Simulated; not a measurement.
# Ge2Cu2Lu2, PBE0: a self-consistent calculation at fixed positions

Program: an electronic-structure code (development build), plane waves with its own PAW datasets. The cell is a known structure type with other elements put in, at an estimated volume. It was generated, and needn't be a real material.

## Input

Lengths are in Å, energies in eV and positions fractional. Keys for the starting density, mixing and convergence are left out.

```yaml
crystal:
  lattice:
    - [2.089711, 3.619481, 0.0]
    - [-2.089711, 3.619481, 0.0]
    - [0.0, 0.0, 7.124245]
  atoms:
    - { symbol: Ge, position: [0.3333, 0.3334, 0.75] }
    - { symbol: Ge, position: [0.6666, 0.6667, 0.25] }
    - { symbol: Cu, position: [0.3333, 0.3334, 0.25] }
    - { symbol: Cu, position: [0.6666, 0.6667, 0.75] }
    - { symbol: Lu, position: [0.0, 0.0, 0.0] }
    - { symbol: Lu, position: [0.0, 0.0, 0.5] }
kpoints:
  mp_grid: { grid: [3, 3, 2], shift: [0, 0, 0] }
magnetization:
  spin_polarized: false
scf:
  occupations: { method: fermi_dirac, width: 0.0103 }
hamiltonian:
  pseudopotentials: { kind: paw }
  xc: pbe0
basis:
  ecutwfc: 420
```

## Result

The hybrid ran on the mesh above. Its free energy and density were then corrected to a 5×5×3 mesh, by adding the change that a PBE run showed between the two meshes.

- Free energy: -51304.2444 eV per cell, -8550.7074 eV per atom (its zero depends on the PAW datasets)
- Valence electrons: 116
- k-points at the start of the run: 8
- Spin: not polarised

Electrons near each atom are the smooth valence density's integral over a sphere (radii in Å: Ge 1.40, Cu 1.40, Lu 1.40). The spheres may overlap, only waves up to 11 Å⁻¹ are summed, and the values aren't ionic charges.

| Atom | Electrons |
|---|---|
| Ge 1 | 13.30 |
| Ge 2 | 13.30 |
| Cu 3 | 18.88 |
| Cu 4 | 18.88 |
| Lu 5 | 22.80 |
| Lu 6 | 22.80 |

Long-wave Fourier components of the smooth valence density, as the integral over the cell of the density times exp(-iG·r), in electrons:

| h k l | d, Å | Re | Im |
|---|---|---|---|
| 0 1 0 | 3.619 | 11.3 | 0.01 |
| 1 0 0 | 3.619 | 11.3 | -0.01 |
| 1 1 0 | 3.619 | 11.3 | 0.00 |
| 0 0 2 | 3.562 | -15.0 | 0.00 |
| 0 1 1 | 3.227 | -8.57 | 0.00 |
| 0 1 -1 | 3.227 | 8.57 | 0.00 |
| 1 0 1 | 3.227 | -8.57 | 0.00 |
| 1 0 -1 | 3.227 | 8.57 | 0.00 |
| 1 1 1 | 3.227 | 8.58 | 0.00 |
| 1 1 -1 | 3.227 | -8.58 | 0.00 |
| 0 1 2 | 2.539 | 52.9 | -0.01 |
| 0 1 -2 | 2.539 | 52.9 | -0.01 |
| 1 0 2 | 2.539 | 52.9 | 0.01 |
| 1 0 -2 | 2.539 | 52.9 | 0.01 |

This state isn't known to be the ground state.
